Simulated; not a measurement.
# Zn3Al8Se16, r2SCAN: a self-consistent calculation at fixed positions

Program: an electronic-structure code (development build), plane waves with its own PAW datasets. The cell is a crystal's, with a point defect. It was generated, and needn't be a real material.

## Input

Lengths are in Å, energies in eV and positions fractional. Keys for the starting density, mixing and convergence are left out.

```yaml
crystal:
  lattice:
    - [2.723973, 8.462809, 5.255244]
    - [8.155618, -2.670722, 5.035961]
    - [2.846383, 2.740077, -5.194577]
  atoms:
    - { symbol: Zn, position: [0.971738, 0.500022, 0.491174] }
    - { symbol: Zn, position: [0.496363, 0.25484, 0.737353] }
    - { symbol: Zn, position: [0.486204, 0.749208, 0.240353] }
    - { symbol: Al, position: [0.370111, 0.429064, 0.321862] }
    - { symbol: Al, position: [0.359167, 0.947086, 0.829952] }
    - { symbol: Al, position: [0.868096, 0.167733, 0.547854] }
    - { symbol: Al, position: [0.861096, 0.705782, 0.037669] }
    - { symbol: Se, position: [0.201966, 0.070609, 0.045987] }
    - { symbol: Se, position: [0.172587, 0.597395, 0.524282] }
    - { symbol: Se, position: [0.686069, 0.316629, 0.793069] }
    - { symbol: Se, position: [0.672853, 0.871605, 0.280825] }
    - { symbol: Se, position: [0.304513, 0.415512, 0.970016] }
    - { symbol: Se, position: [0.294856, 0.899098, 0.479475] }
    - { symbol: Se, position: [0.804348, 0.164694, 0.234094] }
    - { symbol: Se, position: [0.789753, 0.667449, 0.74222] }
    - { symbol: Se, position: [0.423799, 0.212545, 0.407681] }
    - { symbol: Se, position: [0.428928, 0.710299, 0.890599] }
    - { symbol: Se, position: [0.951189, 0.475951, 0.134228] }
    - { symbol: Se, position: [0.911613, 0.991955, 0.675292] }
    - { symbol: Se, position: [0.069113, 0.268619, 0.578596] }
    - { symbol: Se, position: [0.069121, 0.780256, 0.103505] }
    - { symbol: Se, position: [0.563409, 0.017908, 0.861379] }
    - { symbol: Se, position: [0.568044, 0.535757, 0.352969] }
    - { symbol: Al, position: [0.256207, 0.126214, 0.385642] }
    - { symbol: Al, position: [0.253916, 0.643698, 0.839739] }
    - { symbol: Al, position: [0.737692, 0.384167, 0.12949] }
    - { symbol: Al, position: [0.739073, 0.869343, 0.600747] }
kpoints:
  mp_grid: { grid: [2, 2, 3], shift: [0.5, 0.5, 0.5] }
magnetization:
  spin_polarized: false
scf:
  occupations: { method: fermi_dirac, width: 0.0179 }
  lower_state_search: "off"
hamiltonian:
  pseudopotentials: { kind: paw }
  xc: r2scan
basis:
  ecutwfc: 500
```

## Result

- Free energy: -101968.8678 eV per cell, -3776.6247 eV per atom (its zero depends on the PAW datasets)
- Energy extrapolated to zero smearing: -101968.8596 eV per cell
- Valence electrons: 316
- k-points at the start of the run: 6
- Spin: not polarised

Electrons near each atom are the smooth valence density's integral over a sphere (radii in Å: Zn 1.40, Al 1.40, Se 1.40). The spheres may overlap, only waves up to 11 Å⁻¹ are summed, and the values aren't ionic charges.

| Atom | Electrons |
|---|---|
| Zn 1 | 11.35 |
| Zn 2 | 11.53 |
| Zn 3 | 11.41 |
| Al 4 | 2.24 |
| Al 5 | 2.64 |
| Al 6 | 2.91 |
| Al 7 | 2.44 |
| Se 8 | 15.27 |
| Se 9 | 15.21 |
| Se 10 | 15.31 |
| Se 11 | 15.22 |
| Se 12 | 15.15 |
| Se 13 | 15.21 |
| Se 14 | 15.24 |
| Se 15 | 15.39 |
| Se 16 | 15.46 |
| Se 17 | 15.41 |
| Se 18 | 15.12 |
| Se 19 | 15.29 |
| Se 20 | 15.24 |
| Se 21 | 14.95 |
| Se 22 | 15.19 |
| Se 23 | 15.25 |
| Al 24 | 2.73 |
| Al 25 | 2.59 |
| Al 26 | 2.34 |
| Al 27 | 2.44 |

Long-wave Fourier components of the smooth valence density, as its integral over the cell times exp(-iG·r), in electrons:

| h k l | d, Å | Re | Im |
|---|---|---|---|
| 1 0 0 | 9.941 | -14.0 | -1.21 |
| 0 1 0 | 9.471 | -4.60 | 0.90 |
| 1 1 0 | 8.002 | -8.37 | 1.03 |
| 0 0 1 | 6.413 | -8.67 | -0.70 |
| 1 -1 0 | 6.095 | -17.5 | 4.28 |
| 0 1 -1 | 5.812 | -9.83 | 6.11 |
| 1 0 1 | 5.649 | -16.3 | -2.67 |
| 1 1 -1 | 5.187 | 26.2 | 0.37 |
| 1 0 -1 | 5.162 | -5.51 | 3.31 |
| 2 1 0 | 4.980 | -14.1 | -0.62 |
| 2 0 0 | 4.970 | 12.0 | 3.36 |
| 0 1 1 | 4.920 | 20.3 | 11.5 |
| 1 -1 1 | 4.863 | 13.1 | 0.08 |
| 1 1 1 | 4.840 | -12.0 | 5.76 |

This state isn't known to be the ground state.
